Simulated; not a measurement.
# K2OsBr6, PBE: a self-consistent calculation at fixed positions

Program: an electronic-structure code (development build), plane waves with its own PAW datasets. The cell is strained, with displaced atoms. It was generated, and needn't be a real material.

## Input

Lengths are in Å, energies in eV and positions fractional. Keys for the starting density, mixing and convergence are left out.

```yaml
crystal:
  lattice:
    - [-0.108848, 5.055768, 4.999823]
    - [4.878862, -0.004628, 4.895603]
    - [4.99851, 5.071197, -0.124277]
  atoms:
    - { symbol: K, position: [0.237399, 0.213089, 0.27913] }
    - { symbol: K, position: [0.754592, 0.767901, 0.757683] }
    - { symbol: Os, position: [0.991197, 0.96578, 0.031739] }
    - { symbol: Br, position: [0.751287, 0.249695, 0.197882] }
    - { symbol: Br, position: [0.228603, 0.744278, 0.278719] }
    - { symbol: Br, position: [0.272679, 0.77966, 0.741225] }
    - { symbol: Br, position: [0.771759, 0.19228, 0.72246] }
    - { symbol: Br, position: [0.248071, 0.296476, 0.765576] }
    - { symbol: Br, position: [0.788732, 0.729923, 0.221877] }
kpoints:
  mp_grid: { grid: [3, 3, 3], shift: [0.5, 0.5, 0.5] }
magnetization:
  spin_polarized: false
scf:
  occupations: { method: fermi_dirac }
  lower_state_search: "off"
hamiltonian:
  pseudopotentials: { kind: paw }
  xc: pbe
basis:
  ecutwfc: 420
```

## Result

- Free energy: -31165.2028 eV per cell, -3462.8003 eV per atom (its zero depends on the PAW datasets)
- Energy extrapolated to zero smearing: -31165.0662 eV per cell
- Valence electrons: 76
- k-points at the start of the run: 14
- Spin: not polarised

Electrons near each atom are the smooth valence density's integral over a sphere (radii in Å: K 1.40, Os 1.40, Br 1.40). The spheres may overlap, only waves up to 11 Å⁻¹ are summed, and the values aren't ionic charges.

| Atom | Electrons |
|---|---|
| K 1 | 7.82 |
| K 2 | 7.84 |
| Os 3 | 15.04 |
| Br 4 | 6.26 |
| Br 5 | 6.14 |
| Br 6 | 6.14 |
| Br 7 | 6.09 |
| Br 8 | 6.03 |
| Br 9 | 6.37 |

Long-wave Fourier components of the smooth valence density, as its integral over the cell times exp(-iG·r), in electrons:

| h k l | d, Å | Re | Im |
|---|---|---|---|
| 0 0 1 | 5.900 | 13.3 | -1.96 |
| 1 0 0 | 5.876 | 16.5 | 0.55 |
| 0 1 0 | 5.713 | 16.1 | 3.31 |
| 1 1 1 | 5.706 | 9.67 | 0.99 |
| 1 0 1 | 5.066 | 8.58 | -0.17 |
| 1 1 0 | 5.006 | 8.71 | 4.63 |
| 0 1 1 | 4.989 | 8.12 | 1.43 |
| 1 0 -1 | 3.617 | 14.3 | 7.50 |
| 0 1 -1 | 3.568 | 12.9 | 3.59 |
| 1 1 2 | 3.558 | 15.1 | -6.68 |
| 2 1 1 | 3.554 | 13.9 | 1.50 |
| 1 -1 0 | 3.551 | 14.3 | -0.97 |
| 1 2 1 | 3.456 | 13.6 | 7.85 |
| 1 0 2 | 3.065 | 13.5 | -2.75 |

This state isn't known to be the ground state.
